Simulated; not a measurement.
# HoO2Cl2, PBE: a self-consistent calculation at fixed positions

Program: an electronic-structure code (development build), plane waves with its own PAW datasets. The cell is a crystal's, with a point defect. It was generated, and needn't be a real material.

## Input

Lengths are in Å, energies in eV and positions fractional. Keys for the starting density, mixing and convergence are left out.

```yaml
crystal:
  lattice:
    - [4.110824, -0.013575, 0.034785]
    - [-0.013575, 3.900619, -0.195193]
    - [0.05899, -0.331022, 6.812029]
  atoms:
    - { symbol: Ho, position: [0.518054, 0.006916, 0.839323] }
    - { symbol: O, position: [0.007803, 0.030579, 0.990797] }
    - { symbol: O, position: [0.487681, 0.517852, 0.01446] }
    - { symbol: Cl, position: [0.015157, 0.516413, 0.636457] }
    - { symbol: Cl, position: [0.489874, 0.986033, 0.369919] }
kpoints:
  mp_grid: { grid: [5, 5, 3], shift: [0.5, 0.5, 0.0] }
magnetization:
  spin_polarized: false
scf:
  occupations: { method: fermi_dirac }
  lower_state_search: "off"
hamiltonian:
  pseudopotentials: { kind: paw }
  xc: pbe
basis:
  ecutwfc: 420
```

## Result

- Free energy: -14609.9193 eV per cell, -2921.9839 eV per atom (its zero depends on the PAW datasets)
- Energy extrapolated to zero smearing: -14609.5465 eV per cell
- Valence electrons: 47
- k-points at the start of the run: 38
- Spin: not polarised

Electrons near each atom are the smooth valence density's integral over a sphere (radii in Å: Ho 1.40, O 0.95, Cl 1.28). The spheres may overlap, only waves up to 11 Å⁻¹ are summed, and the values aren't ionic charges.

| Atom | Electrons |
|---|---|
| Ho 1 | 18.83 |
| O 2 | 5.34 |
| O 3 | 5.35 |
| Cl 4 | 6.07 |
| Cl 5 | 5.92 |

Long-wave Fourier components of the smooth valence density, as its integral over the cell times exp(-iG·r), in electrons:

| h k l | d, Å | Re | Im |
|---|---|---|---|
| 0 0 1 | 6.786 | 13.1 | 15.7 |
| 1 0 0 | 4.110 | -15.7 | 0.40 |
| 0 1 0 | 3.886 | 15.4 | -0.18 |
| 1 0 1 | 3.542 | -9.05 | -4.83 |
| 0 1 -1 | 3.525 | 7.14 | -8.33 |
| 1 0 -1 | 3.490 | -6.33 | 6.28 |
| 0 0 2 | 3.393 | 2.17 | 12.9 |
| 0 1 1 | 3.238 | 7.86 | 5.80 |
| 1 -1 0 | 2.832 | -10.9 | 2.32 |
| 1 1 0 | 2.816 | -10.6 | 1.04 |
| 1 -1 1 | 2.694 | 4.54 | -9.03 |
| 0 1 -2 | 2.691 | -5.84 | -18.3 |
| 1 1 -1 | 2.658 | 7.40 | 10.4 |
| 1 0 2 | 2.638 | 3.62 | -16.4 |

This state isn't known to be the ground state.
